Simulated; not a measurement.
# Rb2MoSrBr6, r2SCAN: a self-consistent calculation at fixed positions

Program: an electronic-structure code (development build), plane waves with its own PAW datasets. The cell is a known structure type with other elements put in, then strained and with its atoms displaced. It was generated, and needn't be a real material.

## Input

Lengths are in Å, energies in eV and positions fractional. Keys for the starting density, mixing and convergence are left out.

```yaml
crystal:
  lattice:
    - [-0.033256, 5.194419, 5.192604]
    - [5.166289, -0.017742, 5.17709]
    - [5.180721, 5.193337, -0.032174]
  atoms:
    - { symbol: Rb, position: [0.27339, 0.23954, 0.253974] }
    - { symbol: Rb, position: [0.747655, 0.741892, 0.739989] }
    - { symbol: Mo, position: [0.013868, 0.983236, 0.033479] }
    - { symbol: Sr, position: [0.51899, 0.468313, 0.50486] }
    - { symbol: Br, position: [0.785201, 0.214686, 0.223668] }
    - { symbol: Br, position: [0.237365, 0.772734, 0.217732] }
    - { symbol: Br, position: [0.211704, 0.753062, 0.788277] }
    - { symbol: Br, position: [0.741108, 0.257178, 0.756233] }
    - { symbol: Br, position: [0.233791, 0.236537, 0.74949] }
    - { symbol: Br, position: [0.755202, 0.786967, 0.252309] }
kpoints:
  mp_grid: { grid: [3, 3, 3], shift: [0.5, 0.0, 0.5] }
magnetization:
  spin_polarized: false
scf:
  occupations: { method: fermi_dirac }
  lower_state_search: "off"
hamiltonian:
  pseudopotentials: { kind: paw }
  xc: r2scan
basis:
  ecutwfc: 500
```

## Result

- Free energy: -31846.3006 eV per cell, -3184.6301 eV per atom (its zero depends on the PAW datasets)
- Energy extrapolated to zero smearing: -31846.1708 eV per cell
- Valence electrons: 84
- k-points at the start of the run: 14
- Spin: not polarised

Electrons near each atom are the smooth valence density's integral over a sphere (radii in Å: Rb 1.40, Mo 1.40, Sr 1.40, Br 1.40). The spheres may overlap, only waves up to 11 Å⁻¹ are summed, and the values aren't ionic charges.

| Atom | Electrons |
|---|---|
| Rb 1 | 7.45 |
| Rb 2 | 7.45 |
| Mo 3 | 13.46 |
| Sr 4 | 8.29 |
| Br 5 | 6.51 |
| Br 6 | 6.57 |
| Br 7 | 6.26 |
| Br 8 | 6.28 |
| Br 9 | 6.29 |
| Br 10 | 6.32 |

Long-wave Fourier components of the smooth valence density, as its integral over the cell times exp(-iG·r), in electrons:

| h k l | d, Å | Re | Im |
|---|---|---|---|
| 1 0 0 | 6.021 | 6.34 | 0.04 |
| 0 0 1 | 6.019 | 6.64 | -2.13 |
| 0 1 0 | 5.997 | 7.86 | -0.34 |
| 1 1 1 | 5.970 | 10.0 | -2.53 |
| 1 0 1 | 5.203 | 15.6 | -5.36 |
| 1 1 0 | 5.201 | 16.0 | 2.20 |
| 0 1 1 | 5.190 | 16.1 | -2.57 |
| 1 0 -1 | 3.691 | 18.0 | -1.01 |
| 0 1 -1 | 3.684 | 17.0 | 7.66 |
| 1 -1 0 | 3.681 | 17.4 | -4.68 |
| 2 1 1 | 3.672 | 17.1 | -3.82 |
| 1 1 2 | 3.668 | 16.8 | -4.99 |
| 1 2 1 | 3.657 | 18.0 | 0.55 |
| 1 1 -1 | 3.145 | 4.37 | 1.54 |

This state isn't known to be the ground state.
